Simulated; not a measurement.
# O4Na4Cu4, PBE +U: a self-consistent calculation at fixed positions

Program: an electronic-structure code (development build), plane waves with its own PAW datasets. The cell matches entry 1527531 of the Crystallography Open Database, at 1.013 times its volume per atom.

## Input

Lengths are in Å, energies in eV and positions fractional. Keys for the starting density, mixing and convergence are left out.

```yaml
crystal:
  lattice:
    - [-4.45400912, 4.45400912, 2.34500819]
    - [4.45400912, -4.45400912, 2.34500819]
    - [4.45400912, 4.45400912, -2.34500819]
  atoms:
    - { symbol: O, position: [0.75, 0.93, 0.18] }
    - { symbol: O, position: [0.07, 0.25, 0.82] }
    - { symbol: O, position: [0.75, 0.57, 0.82] }
    - { symbol: O, position: [0.43, 0.25, 0.18] }
    - { symbol: Na, position: [0.25, 0.43, 0.18] }
    - { symbol: Na, position: [0.57, 0.75, 0.82] }
    - { symbol: Na, position: [0.25, 0.07, 0.82] }
    - { symbol: Na, position: [0.93, 0.75, 0.18] }
    - { symbol: Cu, position: [0.897, 0.1, 0.497] }
    - { symbol: Cu, position: [0.9, 0.397, 0.797] }
    - { symbol: Cu, position: [0.603, 0.4, 0.503] }
    - { symbol: Cu, position: [0.6, 0.103, 0.203] }
kpoints:
  mp_grid: { grid: [4, 4, 3], shift: [0.5, 0.5, 0.5] }
magnetization:
  spin_polarized: true
scf:
  occupations: { method: fermi_dirac }
hamiltonian:
  pseudopotentials: { kind: paw }
  xc: pbe
  hubbard:
    projectors: all-electron-ortho-atomic
    sites: [{ species: Cu, l: d, u: 2.43, j: 0.72 }]
basis:
  ecutwfc: 420
```

## Result

- Free energy: -34715.4186 eV per cell, -2892.9515 eV per atom (its zero depends on the PAW datasets)
- Energy extrapolated to zero smearing: -34715.4184 eV per cell
- Valence electrons: 136
- k-points at the start of the run: 24
- Spin: collinear, with every site's spin moment under 0.01 μB

Electrons near each atom are the smooth valence density's integral over a sphere (radii in Å: O 0.95, Na 1.40, Cu 1.40). The spheres may overlap, only waves up to 11 Å⁻¹ are summed, and the values aren't ionic charges.

| Atom | Electrons |
|---|---|
| O 1 | 5.58 |
| O 2 | 5.58 |
| O 3 | 5.58 |
| O 4 | 5.58 |
| Na 5 | 8.51 |
| Na 6 | 8.51 |
| Na 7 | 8.51 |
| Na 8 | 8.51 |
| Cu 9 | 18.53 |
| Cu 10 | 18.53 |
| Cu 11 | 18.53 |
| Cu 12 | 18.53 |

Long-wave Fourier components of the smooth valence density, as the integral over the cell of the density times exp(-iG·r), in electrons:

| h k l | d, Å | Re | Im |
|---|---|---|---|
| 0 0 1 | 6.299 | -1.27 | 0.00 |
| 1 -1 0 | 6.299 | -1.27 | 0.00 |
| 1 -1 1 | 4.454 | -9.81 | 0.00 |
| 1 -1 -1 | 4.454 | -9.81 | 0.00 |
| 0 1 0 | 4.150 | 0.00 | -36.5 |
| 0 1 -1 | 4.150 | 0.00 | 36.5 |
| 1 0 0 | 4.150 | 0.00 | 36.5 |
| 1 0 -1 | 4.150 | 0.00 | -36.5 |
| 0 0 2 | 3.150 | -24.1 | 0.00 |
| 2 -2 0 | 3.150 | -24.1 | 0.00 |
| 0 1 1 | 3.036 | 0.00 | -6.03 |
| 0 1 -2 | 3.036 | 0.00 | 4.89 |
| 1 0 1 | 3.036 | 0.00 | 4.89 |
| 1 0 -2 | 3.036 | 0.00 | -6.03 |

This state isn't known to be the ground state.
